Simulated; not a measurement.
# Bi2Zn2, a composed functional: a self-consistent calculation at fixed positions

Program: an electronic-structure code (development build), plane waves with its own PAW datasets. The cell is disordered. It was generated, and needn't be a real material.

## Input

Lengths are in Å, energies in eV and positions fractional. Keys for the starting density, mixing and convergence are left out.

```yaml
crystal:
  lattice:
    - [5.135052, -0.590088, 0.482471]
    - [-0.341478, 5.279149, -1.016607]
    - [-0.843802, 0.936006, 4.818028]
  atoms:
    - { symbol: Bi, position: [0.460181, 0.295498, 0.996532] }
    - { symbol: Bi, position: [0.411409, 0.849103, 0.49556] }
    - { symbol: Zn, position: [0.024096, 0.659709, 0.956186] }
    - { symbol: Zn, position: [0.955101, 0.268265, 0.489428] }
kpoints:
  mp_grid: { grid: [4, 4, 4], shift: [0.5, 0.5, 0.0] }
magnetization:
  spin_polarized: false
scf:
  occupations: { method: gaussian, width: 0.0363 }
  lower_state_search: "off"
hamiltonian:
  pseudopotentials: { kind: paw }
  xc: { exchange: r2scan, correlation: pbe }
basis:
  ecutwfc: 500
```

## Result

- Free energy: -31465.9158 eV per cell, -7866.4790 eV per atom (its zero depends on the PAW datasets)
- Energy extrapolated to zero smearing: -31465.9147 eV per cell
- Valence electrons: 54
- k-points at the start of the run: 32
- Spin: not polarised

Electrons near each atom are the smooth valence density's integral over a sphere (radii in Å: Bi 1.40, Zn 1.40). The spheres may overlap, only waves up to 11 Å⁻¹ are summed, and the values aren't ionic charges.

| Atom | Electrons |
|---|---|
| Bi 1 | 12.65 |
| Bi 2 | 12.65 |
| Zn 3 | 10.81 |
| Zn 4 | 10.79 |

Long-wave Fourier components of the smooth valence density, as its integral over the cell times exp(-iG·r), in electrons:

| h k l | d, Å | Re | Im |
|---|---|---|---|
| 0 1 0 | 5.287 | -3.25 | -3.30 |
| 1 0 0 | 5.070 | -0.94 | -7.67 |
| 0 0 1 | 4.955 | -0.37 | 2.04 |
| 1 -1 0 | 4.069 | -14.3 | -3.27 |
| 1 0 -1 | 3.732 | -1.71 | -3.18 |
| 0 1 -1 | 3.628 | -9.57 | 1.43 |
| 0 1 1 | 3.603 | -14.1 | -1.51 |
| 1 0 1 | 3.381 | -0.69 | 0.54 |
| 1 1 0 | 3.353 | -2.42 | -0.64 |
| 1 -1 -1 | 3.265 | 7.50 | -24.0 |
| 1 -1 1 | 3.037 | 11.8 | -24.8 |
| 1 1 -1 | 2.871 | -0.87 | 31.1 |
| 1 1 1 | 2.692 | -6.48 | 27.5 |
| 0 2 0 | 2.643 | -18.7 | 4.75 |

This state isn't known to be the ground state.
